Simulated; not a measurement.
# H4, r2SCAN: a self-consistent calculation at fixed positions

Program: an electronic-structure code (development build), plane waves with its own PAW datasets. The cell is a known structure type with other elements put in, at an estimated volume, with no exact symmetry. It was generated, and needn't be a real material.

## Input

Lengths are in Å, energies in eV and positions fractional. Keys for the starting density, mixing and convergence are left out.

```yaml
crystal:
  lattice:
    - [1.06673852, 1.84494863, -0.00619406]
    - [-1.06179014, 1.84209225, -0.00630629]
    - [0.00036097, -0.02337181, 6.82266267]
  atoms:
    - { symbol: H, position: [0.029856, 0.016654, 0.003026] }
    - { symbol: H, position: [0.023358, 0.947973, 0.494313] }
    - { symbol: H, position: [0.336309, 0.33854, 0.753038] }
    - { symbol: H, position: [0.702201, 0.655253, 0.248103] }
kpoints:
  mp_grid: { grid: [9, 9, 3], shift: [0.5, 0.5, 0.5] }
magnetization:
  spin_polarized: false
scf:
  occupations: { method: fermi_dirac, width: 0.0609 }
  lower_state_search: "off"
hamiltonian:
  pseudopotentials: { kind: paw }
  xc: r2scan
basis:
  ecutwfc: 500
```

## Result

- Free energy: -56.3765 eV per cell, -14.0941 eV per atom (its zero depends on the PAW datasets)
- Energy extrapolated to zero smearing: -56.3717 eV per cell
- Valence electrons: 4
- k-points at the start of the run: 122
- Spin: not polarised

Electrons near each atom are the smooth valence density's integral over a sphere (radii in Å: H 0.66). The spheres may overlap, only waves up to 11 Å⁻¹ are summed, and the values aren't ionic charges.

| Atom | Electrons |
|---|---|
| H 1 | 0.41 |
| H 2 | 0.41 |
| H 3 | 0.40 |
| H 4 | 0.40 |

Long-wave Fourier components of the smooth valence density, as its integral over the cell times exp(-iG·r), in electrons:

| h k l | d, Å | Re | Im |
|---|---|---|---|
| 0 0 1 | 6.822 | 0.03 | -0.05 |
| 0 0 2 | 3.411 | 0.00 | 0.03 |
| 0 0 3 | 2.274 | -0.04 | -0.08 |
| 1 0 0 | 1.845 | 0.29 | -0.06 |
| 1 1 0 | 1.843 | 0.22 | 0.00 |
| 0 1 0 | 1.841 | 0.21 | 0.05 |
| 1 0 -1 | 1.783 | -0.41 | 0.05 |
| 1 1 -1 | 1.783 | 0.38 | -0.13 |
| 1 0 1 | 1.780 | 0.41 | -0.08 |
| 0 1 -1 | 1.779 | -0.37 | -0.09 |
| 1 1 1 | 1.777 | -0.39 | -0.08 |
| 0 1 1 | 1.776 | 0.39 | -0.11 |
| 0 0 4 | 1.706 | 0.80 | 0.01 |
| 1 1 -2 | 1.627 | 0.56 | -0.05 |

This state isn't known to be the ground state.
